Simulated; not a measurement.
# S8Tl4Pt2P2, r2SCAN: a self-consistent calculation at fixed positions

Program: an electronic-structure code (development build), plane waves with its own PAW datasets. The cell is a known structure type with other elements put in, at an estimated volume. It was generated, and needn't be a real material.

## Input

Lengths are in Å, energies in eV and positions fractional. Keys for the starting density, mixing and convergence are left out.

```yaml
crystal:
  lattice:
    - [6.335033, 0.0, 0.0]
    - [0.0, 6.541003, 0.0]
    - [-0.603844, 0.0, 8.996316]
  atoms:
    - { symbol: S, position: [0.8824, 0.4914, 0.2306] }
    - { symbol: S, position: [0.1176, 0.9914, 0.7694] }
    - { symbol: S, position: [0.1176, 0.5086, 0.7694] }
    - { symbol: S, position: [0.8824, 0.0086, 0.2306] }
    - { symbol: Tl, position: [0.4242, 0.25, 0.15382] }
    - { symbol: Tl, position: [0.5758, 0.75, 0.84618] }
    - { symbol: S, position: [0.302, 0.25, 0.5111] }
    - { symbol: S, position: [0.698, 0.75, 0.4889] }
    - { symbol: Pt, position: [0.0, 0.5, 0.0] }
    - { symbol: Pt, position: [0.0, 0.0, 0.0] }
    - { symbol: P, position: [0.2843, 0.25, 0.7296] }
    - { symbol: P, position: [0.7157, 0.75, 0.2704] }
    - { symbol: Tl, position: [0.7896, 0.25, 0.54139] }
    - { symbol: Tl, position: [0.2104, 0.75, 0.45861] }
    - { symbol: S, position: [0.5623, 0.25, 0.8456] }
    - { symbol: S, position: [0.4377, 0.75, 0.1544] }
kpoints:
  mp_grid: { grid: [3, 3, 2], shift: [0.0, 0.0, 0.0] }
magnetization:
  spin_polarized: false
scf:
  occupations: { method: fermi_dirac }
  lower_state_search: "off"
hamiltonian:
  pseudopotentials: { kind: paw }
  xc: r2scan
basis:
  ecutwfc: 500
```

## Result

- Free energy: -79678.2939 eV per cell, -4979.8934 eV per atom (its zero depends on the PAW datasets)
- Energy extrapolated to zero smearing: -79678.1918 eV per cell
- Valence electrons: 146
- k-points at the start of the run: 8
- Spin: not polarised

Electrons near each atom are the smooth valence density's integral over a sphere (radii in Å: S 1.32, Tl 1.40, Pt 1.40, P 1.39). The spheres may overlap, only waves up to 11 Å⁻¹ are summed, and the values aren't ionic charges.

| Atom | Electrons |
|---|---|
| S 1 | 5.61 |
| S 2 | 5.61 |
| S 3 | 5.61 |
| S 4 | 5.61 |
| Tl 5 | 11.16 |
| Tl 6 | 11.16 |
| S 7 | 5.51 |
| S 8 | 5.51 |
| Pt 9 | 17.00 |
| Pt 10 | 17.00 |
| P 11 | 5.85 |
| P 12 | 5.85 |
| Tl 13 | 11.16 |
| Tl 14 | 11.16 |
| S 15 | 5.49 |
| S 16 | 5.49 |

Long-wave Fourier components of the smooth valence density, as its integral over the cell times exp(-iG·r), in electrons:

| h k l | d, Å | Re | Im |
|---|---|---|---|
| 0 0 1 | 8.996 | 21.1 | 0.00 |
| 1 0 0 | 6.321 | 18.3 | 0.00 |
| 1 0 -1 | 5.343 | 11.2 | 0.00 |
| 0 1 1 | 5.290 | 2.58 | 0.00 |
| 0 1 -1 | 5.290 | -2.58 | 0.00 |
| 1 0 1 | 5.016 | 18.2 | 0.00 |
| 1 1 0 | 4.545 | -0.31 | 0.00 |
| 1 -1 0 | 4.545 | 0.31 | 0.00 |
| 0 0 2 | 4.498 | 21.7 | 0.00 |
| 1 1 -1 | 4.138 | -18.2 | 0.00 |
| 1 -1 -1 | 4.138 | 18.2 | 0.00 |
| 1 1 1 | 3.981 | -5.22 | 0.00 |
| 1 -1 1 | 3.981 | 5.22 | 0.00 |
| 1 0 -2 | 3.787 | 27.6 | 0.00 |

This state isn't known to be the ground state.
